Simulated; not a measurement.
# RuO3Sr, r2SCAN: a self-consistent calculation at fixed positions

Program: an electronic-structure code (development build), plane waves with its own PAW datasets. The cell is a known structure type with other elements put in, at an estimated volume. It was generated, and needn't be a real material.

## Input

Lengths are in Å, energies in eV and positions fractional. Keys for the starting density, mixing and convergence are left out.

```yaml
crystal:
  lattice:
    - [3.95891066, 0.0, 0.0]
    - [0.0, 3.95891066, 0.0]
    - [0.0, 0.0, 3.95891066]
  atoms:
    - { symbol: Ru, position: [0.0, 0.0, 0.0], spin: 4.0 }
    - { symbol: O, position: [0.5, 0.0, 0.0] }
    - { symbol: O, position: [0.0, 0.5, 0.0] }
    - { symbol: O, position: [0.0, 0.0, 0.5] }
    - { symbol: Sr, position: [0.5, 0.5, 0.5] }
kpoints:
  mp_grid: { grid: [5, 5, 5], shift: [0.5, 0.5, 0.5] }
magnetization:
  spin_polarized: true
scf:
  occupations: { method: fermi_dirac, width: 0.0311 }
hamiltonian:
  pseudopotentials: { kind: paw }
  xc: r2scan
basis:
  ecutwfc: 500
```

## Result

- Free energy: -11153.8456 eV per cell, -2230.7691 eV per atom (its zero depends on the PAW datasets)
- Energy extrapolated to zero smearing: -11153.8383 eV per cell
- Valence electrons: 44
- k-points at the start of the run: 10
- Spin: collinear
- Total spin moment of the cell: about 2.0 μB

Electrons near each atom are the smooth valence density's integral over a sphere (radii in Å: Ru 1.40, O 0.95, Sr 1.40). The spheres may overlap, only waves up to 11 Å⁻¹ are summed, and the values aren't ionic charges. The spin moments are the program's own, from other spheres that don't overlap.

| Atom | Electrons | Spin moment, μB |
|---|---|---|
| Ru 1 | 15.72 | 1.11 |
| O 2 | 5.75 | 0.17 |
| O 3 | 5.75 | 0.17 |
| O 4 | 5.75 | 0.17 |
| Sr 5 | 8.00 | 0.00 |

Long-wave Fourier components of the smooth valence density, as its integral over the cell times exp(-iG·r), in electrons:

| h k l | d, Å | Re | Im |
|---|---|---|---|
| 0 0 1 | 3.959 | 10.6 | 0.00 |
| 0 1 0 | 3.959 | 10.6 | 0.00 |
| 1 0 0 | 3.959 | 10.6 | 0.00 |
| 0 1 1 | 2.799 | 8.77 | 0.00 |
| 0 1 -1 | 2.799 | 8.77 | 0.00 |
| 1 0 1 | 2.799 | 8.77 | 0.00 |
| 1 0 -1 | 2.799 | 8.77 | 0.00 |
| 1 1 0 | 2.799 | 8.77 | 0.00 |
| 1 -1 0 | 2.799 | 8.77 | 0.00 |
| 1 1 1 | 2.286 | -6.77 | 0.00 |
| 1 1 -1 | 2.286 | -6.77 | 0.00 |
| 1 -1 1 | 2.286 | -6.77 | 0.00 |
| 1 -1 -1 | 2.286 | -6.77 | 0.00 |
| 0 0 2 | 1.980 | 16.8 | 0.00 |

This state isn't known to be the ground state.
